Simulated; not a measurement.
# O8La4PdLi, a composed functional: a self-consistent calculation at fixed positions

Program: an electronic-structure code (development build), plane waves with its own PAW datasets. The cell is a known structure type with other elements put in, at an estimated volume. It was generated, and needn't be a real material.

## Input

Lengths are in Å, energies in eV and positions fractional. Keys for the starting density, mixing and convergence are left out.

```yaml
crystal:
  lattice:
    - [-5.821363, 0.0, 0.0]
    - [0.0, -5.815206, 0.0]
    - [0.0, 2.907603, 6.290622]
  atoms:
    - { symbol: O, position: [0.747, 0.7532, 0.0] }
    - { symbol: O, position: [0.253, 0.2468, 0.0] }
    - { symbol: O, position: [0.747, 0.2468, 0.0] }
    - { symbol: O, position: [0.253, 0.7532, 0.0] }
    - { symbol: La, position: [0.0, 0.14907, 0.29814] }
    - { symbol: La, position: [0.0, 0.85093, 0.70186] }
    - { symbol: La, position: [0.5, 0.35036, 0.70072] }
    - { symbol: La, position: [0.5, 0.64964, 0.29928] }
    - { symbol: Pd, position: [0.5, 0.0, 0.0] }
    - { symbol: O, position: [0.7508, 0.0, 0.5] }
    - { symbol: O, position: [0.2492, 0.5, 0.5] }
    - { symbol: O, position: [0.2492, 0.0, 0.5] }
    - { symbol: O, position: [0.7508, 0.5, 0.5] }
    - { symbol: Li, position: [0.0, 0.5, 0.0] }
kpoints:
  mp_grid: { grid: [3, 4, 3], shift: [0.0, 0.0, 0.5] }
magnetization:
  spin_polarized: false
scf:
  occupations: { method: fermi_dirac }
  lower_state_search: "off"
hamiltonian:
  pseudopotentials: { kind: paw }
  xc:
    exchange: { pbe: { weight: 1.0, kappa: 0.934, mu: 0.2388 } }
    correlation: pbesol
basis:
  ecutwfc: 420
```

## Result

- Free energy: -36922.1501 eV per cell, -2637.2964 eV per atom (its zero depends on the PAW datasets)
- Energy extrapolated to zero smearing: -36922.0389 eV per cell
- Valence electrons: 113
- k-points at the start of the run: 14
- Spin: not polarised

Electrons near each atom are the smooth valence density's integral over a sphere (radii in Å: O 0.95, La 1.40, Pd 1.40, Li 1.40). The spheres may overlap, only waves up to 11 Å⁻¹ are summed, and the values aren't ionic charges.

| Atom | Electrons |
|---|---|
| O 1 | 5.60 |
| O 2 | 5.60 |
| O 3 | 5.60 |
| O 4 | 5.60 |
| La 5 | 8.24 |
| La 6 | 8.24 |
| La 7 | 8.23 |
| La 8 | 8.23 |
| Pd 9 | 17.52 |
| O 10 | 5.69 |
| O 11 | 5.69 |
| O 12 | 5.69 |
| O 13 | 5.69 |
| Li 14 | 3.05 |

Long-wave Fourier components of the smooth valence density, as its integral over the cell times exp(-iG·r), in electrons:

| h k l | d, Å | Re | Im |
|---|---|---|---|
| 0 0 1 | 6.291 | 8.23 | 0.00 |
| 1 0 0 | 5.821 | -13.6 | 0.00 |
| 0 1 0 | 5.279 | 13.5 | 0.00 |
| 0 1 -1 | 5.279 | 13.5 | 0.00 |
| 1 0 1 | 4.273 | -12.4 | 0.00 |
| 1 0 -1 | 4.273 | -12.4 | 0.00 |
| 1 1 0 | 3.910 | -1.86 | 0.00 |
| 1 1 -1 | 3.910 | -1.86 | 0.00 |
| 1 -1 0 | 3.910 | -1.86 | 0.00 |
| 1 -1 1 | 3.910 | -1.86 | 0.00 |
| 0 1 1 | 3.401 | 10.9 | 0.00 |
| 0 1 -2 | 3.401 | 10.9 | 0.00 |
| 0 0 2 | 3.145 | 37.0 | 0.00 |
| 1 1 1 | 2.937 | -28.0 | 0.00 |

This state isn't known to be the ground state.
